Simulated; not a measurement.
# NbF3Y, PBE: a self-consistent calculation at fixed positions

Program: an electronic-structure code (development build), plane waves with its own PAW datasets. The cell is a known structure type with other elements put in, then strained and with its atoms displaced. It was generated, and needn't be a real material.

## Input

Lengths are in Å, energies in eV and positions fractional. Keys for the starting density, mixing and convergence are left out.

```yaml
crystal:
  lattice:
    - [3.986651, -2.3e-05, 0.000868]
    - [-2.3e-05, 3.985238, 0.002335]
    - [0.000868, 0.002335, 3.985514]
  atoms:
    - { symbol: Nb, position: [0.531193, 0.504062, 0.495412] }
    - { symbol: F, position: [0.537079, 0.461472, 0.967861] }
    - { symbol: F, position: [0.997099, 0.544529, 0.558338] }
    - { symbol: F, position: [0.548853, 0.92122, 0.524653] }
    - { symbol: "Y", position: [0.951656, 0.994472, 0.996709] }
kpoints:
  mp_grid: { grid: [5, 5, 5], shift: [0.5, 0.5, 0.5] }
magnetization:
  spin_polarized: false
scf:
  occupations: { method: fermi_dirac }
  lower_state_search: "off"
hamiltonian:
  pseudopotentials: { kind: paw }
  xc: pbe
basis:
  ecutwfc: 420
```

## Result

- Free energy: -10821.7472 eV per cell, -2164.3494 eV per atom (its zero depends on the PAW datasets)
- Energy extrapolated to zero smearing: -10821.6665 eV per cell
- Valence electrons: 45
- k-points at the start of the run: 63
- Spin: not polarised

Electrons near each atom are the smooth valence density's integral over a sphere (radii in Å: Nb 1.40, F 0.96, Y 1.40). The spheres may overlap, only waves up to 11 Å⁻¹ are summed, and the values aren't ionic charges.

| Atom | Electrons |
|---|---|
| Nb 1 | 13.09 |
| F 2 | 6.85 |
| F 3 | 6.85 |
| F 4 | 7.00 |
| Y 5 | 9.00 |

Long-wave Fourier components of the smooth valence density, as its integral over the cell times exp(-iG·r), in electrons:

| h k l | d, Å | Re | Im |
|---|---|---|---|
| 1 0 0 | 3.987 | -7.52 | 7.07 |
| 0 0 1 | 3.986 | -7.55 | 4.06 |
| 0 1 0 | 3.985 | -8.22 | 3.46 |
| 0 1 1 | 2.820 | 5.90 | -6.77 |
| 1 0 1 | 2.819 | 5.44 | 0.10 |
| 1 -1 0 | 2.818 | 7.07 | 0.06 |
| 1 1 0 | 2.818 | 5.95 | 0.58 |
| 1 0 -1 | 2.818 | 6.50 | -0.61 |
| 0 1 -1 | 2.816 | 7.19 | -3.16 |
| 1 1 1 | 2.302 | 11.2 | 0.79 |
| 1 -1 -1 | 2.302 | 9.47 | -0.97 |
| 1 -1 1 | 2.301 | 10.2 | -3.46 |
| 1 1 -1 | 2.300 | 12.0 | 3.53 |
| 2 0 0 | 1.993 | 16.5 | -3.68 |

This state isn't known to be the ground state.
